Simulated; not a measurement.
# Eu4Tl4P6, PBE: a self-consistent calculation at fixed positions

Program: an electronic-structure code (development build), plane waves with its own PAW datasets. The cell is a slab in vacuum. It was generated, and needn't be a real material.

## Input

Lengths are in Å, energies in eV and positions fractional. Keys for the starting density, mixing and convergence are left out.

```yaml
crystal:
  lattice:
    - [8.72616, 0.0, 0.0]
    - [1.002315, -4.34912, 0.0]
    - [0.0, 0.0, 26.45160233]
  atoms:
    - { symbol: Eu, position: [0.806715, 0.520569, 0.46254849] }
    - { symbol: Eu, position: [0.005397, 0.98524, 0.59102964] }
    - { symbol: Eu, position: [0.729321, 0.613554, 0.32134159] }
    - { symbol: Eu, position: [0.247464, 0.319539, 0.35257047] }
    - { symbol: Tl, position: [0.614645, 0.647279, 0.59700348] }
    - { symbol: Tl, position: [0.182789, 0.9074, 0.45901558] }
    - { symbol: Tl, position: [0.347222, 0.320945, 0.58810393] }
    - { symbol: Tl, position: [0.458629, 0.214589, 0.4731038] }
    - { symbol: P, position: [0.887776, 0.581381, 0.67865841] }
    - { symbol: P, position: [0.9322, 0.032077, 0.3902003] }
    - { symbol: P, position: [0.475843, 0.700961, 0.42033292] }
    - { symbol: P, position: [0.330317, 0.844446, 0.63410441] }
    - { symbol: P, position: [0.123346, 0.401922, 0.51909361] }
    - { symbol: P, position: [0.659625, 0.151419, 0.54818906] }
kpoints:
  mp_grid: { grid: [2, 4, 1], shift: [0.5, 0.5, 0.0] }
magnetization:
  spin_polarized: false
scf:
  occupations: { method: fermi_dirac }
  lower_state_search: "off"
hamiltonian:
  pseudopotentials: { kind: paw }
  xc: pbe
efield:
  axis: 3
  dipole_correction: true
  amplitude: 0.172
basis:
  ecutwfc: 420
```

## Result

- Free energy: -85347.7002 eV per cell, -6096.2643 eV per atom (its zero depends on the PAW datasets)
- Energy extrapolated to zero smearing: -85345.7735 eV per cell
- Valence electrons: 150
- k-points at the start of the run: 4
- Spin: not polarised

Electrons near each atom are the smooth valence density's integral over a sphere (radii in Å: Eu 1.40, Tl 1.40, P 1.39). The spheres may overlap, only waves up to 11 Å⁻¹ are summed, and the values aren't ionic charges.

| Atom | Electrons |
|---|---|
| Eu 1 | 14.69 |
| Eu 2 | 14.65 |
| Eu 3 | 14.65 |
| Eu 4 | 14.65 |
| Tl 5 | 11.38 |
| Tl 6 | 11.38 |
| Tl 7 | 11.45 |
| Tl 8 | 11.43 |
| P 9 | 3.87 |
| P 10 | 4.26 |
| P 11 | 4.42 |
| P 12 | 4.42 |
| P 13 | 4.44 |
| P 14 | 4.51 |

Long-wave Fourier components of the smooth valence density, as its integral over the cell times exp(-iG·r), in electrons:

| h k l | d, Å | Re | Im |
|---|---|---|---|
| 0 0 1 | 26.452 | -118 | -10.0 |
| 0 0 2 | 13.226 | 47.6 | 4.89 |
| 0 0 3 | 8.817 | 8.15 | 10.5 |
| 1 0 0 | 8.503 | -1.45 | -1.02 |
| 1 0 1 | 8.095 | 4.66 | 5.61 |
| 1 0 -1 | 8.095 | -0.99 | 2.74 |
| 1 0 2 | 7.152 | -3.05 | -7.07 |
| 1 0 -2 | 7.152 | -1.68 | -7.84 |
| 0 0 4 | 6.613 | -22.8 | -16.2 |
| 1 0 3 | 6.121 | -1.46 | -1.51 |
| 1 0 -3 | 6.121 | 5.64 | 5.44 |
| 0 0 5 | 5.290 | 10.8 | -0.32 |
| 1 0 4 | 5.220 | 1.57 | 12.4 |
| 1 0 -4 | 5.220 | -3.76 | 6.08 |

This state isn't known to be the ground state.
